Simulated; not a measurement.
# Ge6CuCe2, PBE: a self-consistent calculation at fixed positions

Program: an electronic-structure code (development build), plane waves with its own PAW datasets. The cell is strained, with displaced atoms. It was generated, and needn't be a real material.

## Input

Lengths are in Å, energies in eV and positions fractional. Keys for the starting density, mixing and convergence are left out.

```yaml
crystal:
  lattice:
    - [-4.051567, 0.033198, -0.041483]
    - [0.034335, -4.340422, -0.007515]
    - [0.092457, 2.189413, 10.822075]
  atoms:
    - { symbol: Ge, position: [0.544506, 0.163465, 0.26438] }
    - { symbol: Ge, position: [0.522761, 0.546081, 0.130176] }
    - { symbol: Cu, position: [0.532813, 0.247957, 0.452298] }
    - { symbol: Ge, position: [0.050267, 0.232846, 0.537608] }
    - { symbol: Ge, position: [0.589495, 0.919518, 0.781894] }
    - { symbol: Ce, position: [0.9801, 0.019204, 0.970121] }
    - { symbol: Ge, position: [0.915313, 0.352907, 0.799765] }
    - { symbol: Ce, position: [0.015536, 0.693761, 0.361719] }
    - { symbol: Ge, position: [0.579329, 0.826082, 0.580456] }
kpoints:
  mp_grid: { grid: [5, 4, 2], shift: [0.5, 0.0, 0.5] }
magnetization:
  spin_polarized: false
scf:
  occupations: { method: fermi_dirac }
  lower_state_search: "off"
hamiltonian:
  pseudopotentials: { kind: paw }
  xc: pbe
basis:
  ecutwfc: 420
```

## Result

- Free energy: -45545.9742 eV per cell, -5060.6638 eV per atom (its zero depends on the PAW datasets)
- Energy extrapolated to zero smearing: -45545.7888 eV per cell
- Valence electrons: 127
- k-points at the start of the run: 20
- Spin: not polarised

Electrons near each atom are the smooth valence density's integral over a sphere (radii in Å: Ge 1.40, Cu 1.40, Ce 1.40). The spheres may overlap, only waves up to 11 Å⁻¹ are summed, and the values aren't ionic charges.

| Atom | Electrons |
|---|---|
| Ge 1 | 13.36 |
| Ge 2 | 12.86 |
| Cu 3 | 19.41 |
| Ge 4 | 13.24 |
| Ge 5 | 13.45 |
| Ce 6 | 9.49 |
| Ge 7 | 13.06 |
| Ce 8 | 9.49 |
| Ge 9 | 13.17 |

Long-wave Fourier components of the smooth valence density, as its integral over the cell times exp(-iG·r), in electrons:

| h k l | d, Å | Re | Im |
|---|---|---|---|
| 0 0 1 | 10.817 | -24.1 | 0.65 |
| 0 0 2 | 5.408 | 4.22 | 7.58 |
| 0 1 -1 | 4.258 | 0.35 | 2.66 |
| 0 1 0 | 4.252 | 9.32 | -21.9 |
| 1 0 0 | 4.051 | -23.0 | 21.7 |
| 1 0 -1 | 3.819 | 18.1 | -16.5 |
| 1 0 1 | 3.768 | 1.68 | 17.4 |
| 0 1 -2 | 3.725 | -12.9 | -15.0 |
| 0 1 1 | 3.712 | -12.1 | 24.4 |
| 0 0 3 | 3.606 | -28.3 | -6.12 |
| 1 0 -2 | 3.274 | 9.76 | -20.8 |
| 1 0 2 | 3.211 | 3.45 | 2.70 |
| 0 1 -3 | 3.070 | 11.8 | 2.85 |
| 0 1 2 | 3.058 | 14.7 | -1.15 |

This state isn't known to be the ground state.
